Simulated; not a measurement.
# Ir4Zr8, LDA: a self-consistent calculation at fixed positions

Program: an electronic-structure code (development build), plane waves with its own PAW datasets. The cell is a known structure type with other elements put in, at an estimated volume. It was generated, and needn't be a real material.

## Input

Lengths are in Å, energies in eV and positions fractional. Keys for the starting density, mixing and convergence are left out.

```yaml
crystal:
  lattice:
    - [0.0, 6.60101823, 0.0]
    - [3.30050911, -3.30050911, 2.84780726]
    - [-6.60101823, 0.0, 5.69561451]
  atoms:
    - { symbol: Ir, position: [0.125, 0.25, 0.125] }
    - { symbol: Ir, position: [0.625, 0.25, 0.625] }
    - { symbol: Ir, position: [0.375, 0.75, 0.375] }
    - { symbol: Ir, position: [0.875, 0.75, 0.875] }
    - { symbol: Zr, position: [0.25005, 0.1667, 0.41665] }
    - { symbol: Zr, position: [0.75005, 0.1667, 0.91665] }
    - { symbol: Zr, position: [0.33335, 0.3333, 0.83335] }
    - { symbol: Zr, position: [0.83335, 0.3333, 0.33335] }
    - { symbol: Zr, position: [0.24995, 0.8333, 0.08335] }
    - { symbol: Zr, position: [0.74995, 0.8333, 0.58335] }
    - { symbol: Zr, position: [0.16665, 0.6667, 0.66665] }
    - { symbol: Zr, position: [0.66665, 0.6667, 0.16665] }
kpoints:
  mp_grid: { grid: [4, 4, 2], shift: [0.0, 0.0, 0.0] }
magnetization:
  spin_polarized: true
  magnetic_field: 85.4
scf:
  occupations: { method: fermi_dirac }
hamiltonian:
  pseudopotentials: { kind: paw }
  xc: lda
basis:
  ecutwfc: 420
```

## Result

- Free energy: -79280.9825 eV per cell, -6606.7485 eV per atom (its zero depends on the PAW datasets)
- Energy extrapolated to zero smearing: -79280.7326 eV per cell
- Valence electrons: 164
- k-points at the start of the run: 20 (the crystal's symmetry wasn't imposed)
- Spin: collinear, with every site's spin moment under 0.01 μB

Electrons near each atom are the smooth valence density's integral over a sphere (radii in Å: Ir 1.40, Zr 1.40). The spheres may overlap, only waves up to 11 Å⁻¹ are summed, and the values aren't ionic charges.

| Atom | Electrons |
|---|---|
| Ir 1 | 16.12 |
| Ir 2 | 16.12 |
| Ir 3 | 16.12 |
| Ir 4 | 16.12 |
| Zr 5 | 10.04 |
| Zr 6 | 10.04 |
| Zr 7 | 10.04 |
| Zr 8 | 10.04 |
| Zr 9 | 10.04 |
| Zr 10 | 10.04 |
| Zr 11 | 10.04 |
| Zr 12 | 10.04 |

Long-wave Fourier components of the smooth valence density, as its integral over the cell times exp(-iG·r), in electrons:

| h k l | d, Å | Re | Im |
|---|---|---|---|
| 1 0 -1 | 4.668 | 36.7 | 0.00 |
| 1 -1 1 | 4.668 | 36.7 | 0.00 |
| 2 -1 0 | 3.300 | 17.2 | 0.00 |
| 0 1 -2 | 3.300 | 17.2 | 0.00 |
| 0 1 2 | 2.848 | 6.25 | 0.00 |
| 2 0 0 | 2.621 | -29.7 | 0.00 |
| 2 -1 2 | 2.621 | 29.7 | 0.00 |
| 1 1 -1 | 2.621 | 29.7 | 0.00 |
| 2 -1 -2 | 2.621 | -29.7 | 0.00 |
| 1 0 -3 | 2.621 | 29.7 | 0.00 |
| 1 -1 3 | 2.621 | -29.7 | 0.00 |
| 2 -2 0 | 2.621 | 29.7 | 0.00 |
| 1 -2 1 | 2.621 | -29.7 | 0.00 |
| 1 1 1 | 2.431 | -39.7 | 0.00 |

This state isn't known to be the ground state.
